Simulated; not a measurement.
# SbBr6Na, PBE: a self-consistent calculation at fixed positions

Program: an electronic-structure code (development build), plane waves with its own PAW datasets. The cell is a known structure type with other elements put in, then strained and with its atoms displaced. It was generated, and needn't be a real material.

## Input

Lengths are in Å, energies in eV and positions fractional. Keys for the starting density, mixing and convergence are left out.

```yaml
crystal:
  lattice:
    - [0.010106, 5.290589, 5.265761]
    - [5.259619, 0.176654, 5.099213]
    - [5.306749, 5.171172, 0.129523]
  atoms:
    - { symbol: Sb, position: [0.012599, 0.992092, 0.001587] }
    - { symbol: Br, position: [0.780938, 0.210767, 0.214568] }
    - { symbol: Br, position: [0.225333, 0.790621, 0.21672] }
    - { symbol: Br, position: [0.211301, 0.785454, 0.783374] }
    - { symbol: Br, position: [0.777557, 0.221995, 0.786965] }
    - { symbol: Br, position: [0.227331, 0.214905, 0.769639] }
    - { symbol: Br, position: [0.786861, 0.779319, 0.216492] }
    - { symbol: Na, position: [0.499419, 0.496091, 0.500734] }
kpoints:
  mp_grid: { grid: [3, 3, 3], shift: [0.5, 0.0, 0.5] }
magnetization:
  spin_polarized: false
scf:
  occupations: { method: gaussian, width: 0.0888 }
  lower_state_search: "off"
hamiltonian:
  pseudopotentials: { kind: paw }
  xc: pbe
basis:
  ecutwfc: 420
```

## Result

- Free energy: -24668.7246 eV per cell, -3083.5906 eV per atom (its zero depends on the PAW datasets)
- Energy extrapolated to zero smearing: -24668.7246 eV per cell
- Valence electrons: 66
- k-points at the start of the run: 14
- Spin: not polarised

Electrons near each atom are the smooth valence density's integral over a sphere (radii in Å: Sb 1.40, Br 1.40, Na 1.40). The spheres may overlap, only waves up to 11 Å⁻¹ are summed, and the values aren't ionic charges.

| Atom | Electrons |
|---|---|
| Sb 1 | 14.33 |
| Br 2 | 6.33 |
| Br 3 | 6.40 |
| Br 4 | 6.36 |
| Br 5 | 6.32 |
| Br 6 | 6.38 |
| Br 7 | 6.37 |
| Na 8 | 8.20 |

Long-wave Fourier components of the smooth valence density, as its integral over the cell times exp(-iG·r), in electrons:

| h k l | d, Å | Re | Im |
|---|---|---|---|
| 1 1 1 | 6.102 | 11.7 | -0.60 |
| 1 0 0 | 6.087 | 11.1 | -1.00 |
| 0 0 1 | 5.895 | 11.3 | 0.01 |
| 0 1 0 | 5.825 | 11.8 | 0.34 |
| 0 1 1 | 5.278 | 31.2 | 0.57 |
| 1 0 1 | 5.136 | 30.5 | -0.58 |
| 1 1 0 | 5.111 | 30.5 | -0.01 |
| 2 1 1 | 3.732 | 10.2 | 0.23 |
| 1 1 2 | 3.702 | 10.6 | 0.27 |
| 1 0 -1 | 3.686 | 10.5 | -0.10 |
| 1 -1 0 | 3.660 | 10.5 | -2.22 |
| 1 2 1 | 3.658 | 10.8 | -0.92 |
| 0 1 -1 | 3.523 | 10.5 | 1.20 |
| 1 2 2 | 3.186 | 1.07 | -0.56 |

This state isn't known to be the ground state.
